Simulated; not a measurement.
# TbO, PBE: a self-consistent calculation at fixed positions

Program: an electronic-structure code (development build), plane waves with its own PAW datasets. The cell is a known structure type with other elements put in, then strained and with its atoms displaced. It was generated, and needn't be a real material.

## Input

Lengths are in Å, energies in eV and positions fractional. Keys for the starting density, mixing and convergence are left out.

```yaml
crystal:
  lattice:
    - [3.134534, 0.036063, 0.027313]
    - [0.036063, 3.176016, -0.032233]
    - [0.027313, -0.032233, 3.180685]
  atoms:
    - { symbol: Tb, position: [0.492198, 0.487251, 0.545633] }
    - { symbol: O, position: [0.958025, 0.926325, 0.071894] }
kpoints:
  mp_grid: { grid: [6, 6, 6], shift: [0.0, 0.5, 0.0] }
magnetization:
  spin_polarized: false
scf:
  occupations: { method: fermi_dirac }
  lower_state_search: "off"
hamiltonian:
  pseudopotentials: { kind: paw }
  xc: pbe
basis:
  ecutwfc: 420
```

## Result

- Free energy: -10508.2203 eV per cell, -5254.1102 eV per atom (its zero depends on the PAW datasets)
- Energy extrapolated to zero smearing: -10507.8319 eV per cell
- Valence electrons: 25
- k-points at the start of the run: 108
- Spin: not polarised

Electrons near each atom are the smooth valence density's integral over a sphere (radii in Å: Tb 1.40, O 0.95). The spheres may overlap, only waves up to 11 Å⁻¹ are summed, and the values aren't ionic charges.

| Atom | Electrons |
|---|---|
| Tb 1 | 16.96 |
| O 2 | 5.56 |

Long-wave Fourier components of the smooth valence density, as its integral over the cell times exp(-iG·r), in electrons:

| h k l | d, Å | Re | Im |
|---|---|---|---|
| 0 0 1 | 3.180 | -7.49 | 1.40 |
| 0 1 0 | 3.175 | -7.98 | 1.13 |
| 1 0 0 | 3.134 | -7.58 | 0.63 |
| 0 1 -1 | 2.270 | 10.6 | 6.07 |
| 1 1 0 | 2.256 | 11.6 | 3.51 |
| 1 0 1 | 2.252 | 12.2 | -2.77 |
| 0 1 1 | 2.224 | 12.1 | -1.78 |
| 1 0 -1 | 2.212 | 10.9 | 5.16 |
| 1 -1 0 | 2.205 | 12.1 | -0.95 |
| 1 1 -1 | 1.842 | -5.35 | -0.44 |
| 1 1 1 | 1.839 | -4.35 | 1.77 |
| 1 -1 1 | 1.835 | -4.50 | 0.61 |
| 1 -1 -1 | 1.790 | -4.03 | -1.06 |
| 0 0 2 | 1.590 | 5.70 | -4.46 |

This state isn't known to be the ground state.
